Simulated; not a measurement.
# Zr8Os8, PBE: a self-consistent calculation at fixed positions

Program: an electronic-structure code (development build), plane waves with its own PAW datasets. The cell is strained, with displaced atoms. It was generated, and needn't be a real material.

## Input

Lengths are in Å, energies in eV and positions fractional. Keys for the starting density, mixing and convergence are left out.

```yaml
crystal:
  lattice:
    - [6.397012, 3.276335, -0.066323]
    - [-0.096761, 6.746191, -0.025159]
    - [-0.005363, -3.398255, 6.856447]
  atoms:
    - { symbol: Zr, position: [0.246053, 0.250854, 0.244054] }
    - { symbol: Zr, position: [0.254495, 0.746987, 0.244621] }
    - { symbol: Zr, position: [0.756656, 0.020658, 0.259338] }
    - { symbol: Zr, position: [0.758753, 0.246385, 0.755716] }
    - { symbol: Zr, position: [0.747223, 0.513278, 0.275651] }
    - { symbol: Zr, position: [0.764779, 0.764647, 0.760813] }
    - { symbol: Zr, position: [0.266104, 0.993822, 0.75761] }
    - { symbol: Zr, position: [0.25132, 0.506308, 0.75576] }
    - { symbol: Os, position: [0.989262, 0.976189, 0.986533] }
    - { symbol: Os, position: [0.987585, 0.50945, 0.037792] }
    - { symbol: Os, position: [0.482519, 0.010113, 0.52172] }
    - { symbol: Os, position: [0.503445, 0.226138, 0.990586] }
    - { symbol: Os, position: [0.500484, 0.49479, 0.501283] }
    - { symbol: Os, position: [0.485252, 0.743345, 0.999314] }
    - { symbol: Os, position: [0.003482, 0.240524, 0.490125] }
    - { symbol: Os, position: [0.997681, 0.789641, 0.5193] }
kpoints:
  mp_grid: { grid: [3, 3, 3], shift: [0.5, 0.0, 0.0] }
magnetization:
  spin_polarized: false
scf:
  occupations: { method: fermi_dirac }
  lower_state_search: "off"
hamiltonian:
  pseudopotentials: { kind: paw }
  xc: pbe
basis:
  ecutwfc: 420
```

## Result

- Free energy: -124553.1923 eV per cell, -7784.5745 eV per atom (its zero depends on the PAW datasets)
- Energy extrapolated to zero smearing: -124553.0733 eV per cell
- Valence electrons: 224
- k-points at the start of the run: 14
- Spin: not polarised

Electrons near each atom are the smooth valence density's integral over a sphere (radii in Å: Zr 1.40, Os 1.40). The spheres may overlap, only waves up to 11 Å⁻¹ are summed, and the values aren't ionic charges.

| Atom | Electrons |
|---|---|
| Zr 1 | 10.11 |
| Zr 2 | 10.16 |
| Zr 3 | 10.18 |
| Zr 4 | 10.15 |
| Zr 5 | 10.12 |
| Zr 6 | 10.26 |
| Zr 7 | 10.24 |
| Zr 8 | 10.16 |
| Os 9 | 14.90 |
| Os 10 | 14.78 |
| Os 11 | 14.78 |
| Os 12 | 14.82 |
| Os 13 | 14.77 |
| Os 14 | 14.78 |
| Os 15 | 14.81 |
| Os 16 | 14.80 |

Long-wave Fourier components of the smooth valence density, as its integral over the cell times exp(-iG·r), in electrons:

| h k l | d, Å | Re | Im |
|---|---|---|---|
| 0 0 1 | 6.843 | 0.19 | 1.78 |
| 1 0 0 | 6.443 | 0.69 | -0.57 |
| 0 1 0 | 5.534 | 6.27 | 1.55 |
| 0 1 -1 | 5.531 | 1.52 | -2.81 |
| 1 1 -1 | 5.449 | 1.11 | 2.39 |
| 1 1 0 | 5.393 | 4.40 | 3.11 |
| 1 0 -1 | 4.730 | -0.62 | 3.60 |
| 1 0 1 | 4.653 | -0.22 | -3.66 |
| 0 1 1 | 3.643 | -3.15 | 10.3 |
| 0 1 -2 | 3.641 | -0.28 | -1.84 |
| 1 1 -2 | 3.635 | -0.23 | -8.17 |
| 1 1 1 | 3.585 | -7.19 | 4.88 |
| 1 -1 0 | 3.555 | 0.38 | -2.89 |
| 1 -1 1 | 3.538 | -3.29 | 1.32 |

This state isn't known to be the ground state.
